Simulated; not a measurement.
# Na3O6, PBE: a self-consistent calculation at fixed positions

Program: an electronic-structure code (development build), plane waves with its own PAW datasets. The system is an isolated atom, molecule or cluster in a periodic box.

## Input

Lengths are in Å, energies in eV and positions fractional. Keys for the starting density, mixing and convergence are left out.

```yaml
crystal:
  lattice:
    - [15.198081, 0.0, 0.0]
    - [0.0, 15.198081, 0.0]
    - [0.0, 0.0, 15.198081]
  atoms:
    - { symbol: Na, position: [0.31201042, 0.5, 0.5] }
    - { symbol: O, position: [0.5, 0.48374689, 0.34268448] }
    - { symbol: Na, position: [0.5, 0.5, 0.5] }
    - { symbol: O, position: [0.40600521, 0.381227276, 0.5] }
    - { symbol: O, position: [0.5, 0.48374689, 0.65731552] }
    - { symbol: O, position: [0.40600521, 0.627107652, 0.5] }
    - { symbol: Na, position: [0.68798958, 0.5, 0.5] }
    - { symbol: O, position: [0.59399479, 0.381227276, 0.5] }
    - { symbol: O, position: [0.59399479, 0.627107652, 0.5] }
kpoints:
  mp_grid: { grid: [1, 1, 1], shift: [0.0, 0.0, 0.0] }
magnetization:
  spin_polarized: false
scf:
  occupations: { method: methfessel_paxton, width: 0.014 }
  lower_state_search: "off"
hamiltonian:
  pseudopotentials: { kind: paw }
  xc: pbe
basis:
  ecutwfc: 420
```

## Result

- Free energy: -7836.1256 eV per cell, -870.6806 eV per atom (its zero depends on the PAW datasets)
- Energy extrapolated to zero smearing: -7836.1243 eV per cell
- Valence electrons: 63
- k-points at the start of the run: 1
- Spin: not polarised

Electrons near each atom are the smooth valence density's integral over a sphere (radii in Å: Na 1.40, O 0.95). The spheres may overlap, only waves up to 11 Å⁻¹ are summed, and the values aren't ionic charges.

| Atom | Electrons |
|---|---|
| Na 1 | 8.19 |
| O 2 | 5.12 |
| Na 3 | 8.46 |
| O 4 | 5.20 |
| O 5 | 5.12 |
| O 6 | 5.19 |
| Na 7 | 8.19 |
| O 8 | 5.20 |
| O 9 | 5.19 |

Long-wave Fourier components of the smooth valence density, as its integral over the cell times exp(-iG·r), in electrons:

| h k l | d, Å | Re | Im |
|---|---|---|---|
| 0 0 1 | 15.198 | -56.6 | 0.00 |
| 0 1 0 | 15.198 | -54.9 | -0.79 |
| 1 0 0 | 15.198 | -47.8 | 0.00 |
| 0 1 1 | 10.747 | 48.8 | 0.22 |
| 0 1 -1 | 10.747 | 48.8 | 0.22 |
| 1 0 1 | 10.747 | 41.7 | 0.00 |
| 1 0 -1 | 10.747 | 41.7 | 0.00 |
| 1 1 0 | 10.747 | 41.3 | 0.85 |
| 1 -1 0 | 10.747 | 41.3 | -0.85 |
| 1 1 1 | 8.775 | -35.3 | -0.29 |
| 1 1 -1 | 8.775 | -35.3 | -0.29 |
| 1 -1 1 | 8.775 | -35.3 | 0.29 |
| 1 -1 -1 | 8.775 | -35.3 | 0.29 |
| 0 0 2 | 7.599 | 43.3 | 0.00 |

This state isn't known to be the ground state.
